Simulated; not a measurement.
# CoO2H2, HSE06: a self-consistent calculation at fixed positions

Program: an electronic-structure code (development build), plane waves with its own PAW datasets. The cell is a known structure type with other elements put in, at an estimated volume. It was generated, and needn't be a real material.

## Input

Lengths are in Å, energies in eV and positions fractional. Keys for the starting density, mixing and convergence are left out.

```yaml
crystal:
  lattice:
    - [3.12920629, 0.0, 0.0]
    - [-1.56460265, 2.70997399, 0.0]
    - [0.0, 0.0, 4.60954402]
  atoms:
    - { symbol: Co, position: [0.0, 0.0, 0.0], spin: 3.0 }
    - { symbol: O, position: [0.3333, 0.6667, 0.2153], spin: 0.0 }
    - { symbol: O, position: [0.6667, 0.3333, 0.7847], spin: 0.0 }
    - { symbol: H, position: [0.3333, 0.6667, 0.4537], spin: 0.0 }
    - { symbol: H, position: [0.6667, 0.3333, 0.5463], spin: 0.0 }
kpoints:
  mp_grid: { grid: [7, 7, 4], shift: [0, 0, 0] }
magnetization:
  spin_polarized: true
scf:
  occupations: { method: fermi_dirac }
hamiltonian:
  pseudopotentials: { kind: paw }
  xc: hse06
basis:
  ecutwfc: 420
```

## Result

- Free energy: -6290.6865 eV per cell, -1258.1373 eV per atom (its zero depends on the PAW datasets)
- Energy extrapolated to zero smearing: -6290.6865 eV per cell
- Valence electrons: 31
- k-points at the start of the run: 60
- Spin: collinear
- Total spin moment of the cell: about 3.0 μB

Electrons near each atom are the smooth valence density's integral over a sphere (radii in Å: Co 1.39, O 0.95, H 0.66). The spheres may overlap, only waves up to 11 Å⁻¹ are summed, and the values aren't ionic charges. The spin moments are the program's own, from other spheres that don't overlap.

| Atom | Electrons | Spin moment, μB |
|---|---|---|
| Co 1 | 16.71 | 2.62 |
| O 2 | 5.82 | 0.07 |
| O 3 | 5.82 | 0.07 |
| H 4 | 0.78 | 0.00 |
| H 5 | 0.78 | 0.00 |

Long-wave Fourier components of the smooth valence density, as its integral over the cell times exp(-iG·r), in electrons:

| h k l | d, Å | Re | Im |
|---|---|---|---|
| 0 0 1 | 4.609 | 15.6 | 0.00 |
| 0 1 0 | 2.710 | 7.25 | 0.00 |
| 1 0 0 | 2.710 | 7.21 | 0.00 |
| 1 -1 0 | 2.710 | 7.20 | 0.00 |
| 0 1 1 | 2.336 | 16.8 | 0.00 |
| 0 1 -1 | 2.336 | 4.04 | 0.00 |
| 1 0 1 | 2.336 | 3.96 | 0.00 |
| 1 0 -1 | 2.336 | 16.8 | 0.00 |
| 1 -1 1 | 2.336 | 16.8 | 0.00 |
| 1 -1 -1 | 2.336 | 3.96 | 0.00 |
| 0 0 2 | 2.305 | 4.61 | 0.00 |
| 0 1 2 | 1.756 | 12.0 | 0.00 |
| 0 1 -2 | 1.756 | 9.16 | 0.00 |
| 1 0 2 | 1.756 | 9.00 | 0.00 |

This state isn't known to be the ground state. A hybrid can settle in a wrong state on a partly filled d or f shell, so these values are doubtful.
